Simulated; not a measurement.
# Rb4I12Pt2, r2SCAN: a self-consistent calculation at fixed positions

Program: an electronic-structure code (development build), plane waves with its own PAW datasets. The cell is a crystal's, with a point defect. It was generated, and needn't be a real material. It carries a charge of -1 e.

## Input

Lengths are in Å, energies in eV and positions fractional. Keys for the starting density, mixing and convergence are left out.

```yaml
crystal:
  lattice:
    - [-5.625599, 11.131379, 5.486375]
    - [5.781229, -0.009655, 5.661314]
    - [5.720605, 5.587708, 0.050969]
  atoms:
    - { symbol: Rb, position: [0.126549, 0.375603, 0.250261] }
    - { symbol: Rb, position: [0.62387, 0.89412, 0.231225] }
    - { symbol: Rb, position: [0.377041, 0.142684, 0.733002] }
    - { symbol: Rb, position: [0.872385, 0.634833, 0.731086] }
    - { symbol: I, position: [0.109506, 0.343925, 0.77507] }
    - { symbol: Pt, position: [0.625707, 0.864921, 0.758224] }
    - { symbol: I, position: [0.382241, 0.13686, 0.256012] }
    - { symbol: I, position: [0.876759, 0.632592, 0.23583] }
    - { symbol: I, position: [0.383685, 0.627737, 0.215986] }
    - { symbol: I, position: [0.881065, 0.13055, 0.235966] }
    - { symbol: I, position: [0.131725, 0.88012, 0.773863] }
    - { symbol: I, position: [0.614487, 0.383509, 0.757341] }
    - { symbol: I, position: [0.121811, 0.856149, 0.249626] }
    - { symbol: I, position: [0.615126, 0.386673, 0.246219] }
    - { symbol: I, position: [0.386574, 0.62777, 0.752693] }
    - { symbol: I, position: [0.86372, 0.114891, 0.763051] }
    - { symbol: I, position: [0.004158, 0.015423, 0.00021] }
    - { symbol: Pt, position: [0.505393, 0.461008, 0.027218] }
kpoints:
  mp_grid: { grid: [2, 3, 3], shift: [0.5, 0.0, 0.5] }
magnetization:
  spin_polarized: false
scf:
  occupations: { method: fermi_dirac }
  lower_state_search: "off"
hamiltonian:
  pseudopotentials: { kind: paw }
  xc: r2scan
total_charge: -1
basis:
  ecutwfc: 500
```

## Result

- Free energy: -128521.7315 eV per cell, -7140.0962 eV per atom (its zero depends on the PAW datasets)
- Energy extrapolated to zero smearing: -128521.6097 eV per cell
- Valence electrons: 277
- k-points at the start of the run: 9
- Spin: not polarised

Electrons near each atom are the smooth valence density's integral over a sphere (radii in Å: Rb 1.40, I 1.40, Pt 1.40). The spheres may overlap, only waves up to 11 Å⁻¹ are summed, and the values aren't ionic charges.

| Atom | Electrons |
|---|---|
| Rb 1 | 7.45 |
| Rb 2 | 7.45 |
| Rb 3 | 7.45 |
| Rb 4 | 7.44 |
| I 5 | 15.29 |
| Pt 6 | 16.68 |
| I 7 | 15.22 |
| I 8 | 15.15 |
| I 9 | 15.10 |
| I 10 | 15.15 |
| I 11 | 15.15 |
| I 12 | 15.13 |
| I 13 | 15.18 |
| I 14 | 15.20 |
| I 15 | 15.10 |
| I 16 | 15.13 |
| I 17 | 15.34 |
| Pt 18 | 17.12 |

Long-wave Fourier components of the smooth valence density, as the integral over the cell of the density times exp(-iG·r), in electrons:

| h k l | d, Å | Re | Im |
|---|---|---|---|
| 1 0 0 | 12.847 | -5.13 | 2.78 |
| 0 1 1 | 6.908 | -2.19 | 4.10 |
| 0 1 0 | 6.809 | -0.04 | -3.69 |
| 1 0 1 | 6.747 | -1.63 | 0.28 |
| 1 -1 0 | 6.557 | 37.6 | -2.08 |
| 1 1 1 | 6.542 | 44.5 | -2.35 |
| 0 0 1 | 6.465 | 42.9 | -1.62 |
| 2 0 0 | 6.423 | 40.8 | -2.73 |
| 1 -1 -1 | 5.711 | 61.6 | 1.86 |
| 1 1 0 | 5.591 | 58.4 | 0.47 |
| 2 0 1 | 5.579 | 60.0 | -9.76 |
| 2 -1 0 | 5.194 | -8.98 | 7.19 |
| 2 1 1 | 5.137 | -0.28 | -12.8 |
| 1 0 -1 | 5.130 | 3.23 | -0.77 |

This state isn't known to be the ground state.
